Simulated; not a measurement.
# ThSe, r2SCAN with spin-orbit coupling: a self-consistent calculation at fixed positions

Program: an electronic-structure code (development build), plane waves with its own PAW datasets. The cell is a known structure type with other elements put in, at an estimated volume. It was generated, and needn't be a real material.

## Input

Lengths are in Å, energies in eV and positions fractional. Keys for the starting density, mixing and convergence are left out.

```yaml
crystal:
  lattice:
    - [0.0, 2.93934, 2.93934]
    - [2.93934, 0.0, 2.93934]
    - [2.93934, 2.93934, 0.0]
  atoms:
    - { symbol: Th, position: [0.0, 0.0, 0.0] }
    - { symbol: Se, position: [0.5, 0.5, 0.5] }
kpoints:
  mp_grid: { grid: [5, 5, 5], shift: [0.0, 0.0, 0.0] }
magnetization:
  noncollinear: true
  spin_orbit: true
scf:
  occupations: { method: fermi_dirac }
hamiltonian:
  pseudopotentials: { kind: paw_fr }
  xc: r2scan
basis:
  ecutwfc: 500
```

## Result

- Free energy: -18691.5960 eV per cell, -9345.7980 eV per atom (its zero depends on the PAW datasets)
- Energy extrapolated to zero smearing: -18691.5640 eV per cell
- Valence electrons: 28
- k-points at the start of the run: 10
- Spin: spinor wavefunctions, with every site's spin moment under 0.01 μB

Electrons near each atom are the smooth valence density's integral over a sphere (radii in Å: Th 1.40, Se 1.40). The spheres may overlap, only waves up to 11 Å⁻¹ are summed, and the values aren't ionic charges.

| Atom | Electrons |
|---|---|
| Th 1 | 8.62 |
| Se 2 | 15.39 |

Long-wave Fourier components of the smooth valence density, as its integral over the cell times exp(-iG·r), in electrons:

| h k l | d, Å | Re | Im |
|---|---|---|---|
| 0 0 1 | 3.394 | -6.98 | 0.00 |
| 0 1 0 | 3.394 | -6.98 | 0.00 |
| 1 0 0 | 3.394 | -6.98 | 0.00 |
| 1 1 1 | 3.394 | -6.98 | 0.00 |
| 0 1 1 | 2.939 | 14.4 | 0.00 |
| 1 0 1 | 2.939 | 14.4 | 0.00 |
| 1 1 0 | 2.939 | 14.4 | 0.00 |
| 0 1 -1 | 2.078 | 9.38 | 0.00 |
| 1 0 -1 | 2.078 | 9.38 | 0.00 |
| 1 1 2 | 2.078 | 9.38 | 0.00 |
| 1 2 1 | 2.078 | 9.38 | 0.00 |
| 1 -1 0 | 2.078 | 9.38 | 0.00 |
| 2 1 1 | 2.078 | 9.38 | 0.00 |
| 0 1 2 | 1.772 | -6.33 | 0.00 |

This state isn't known to be the ground state.
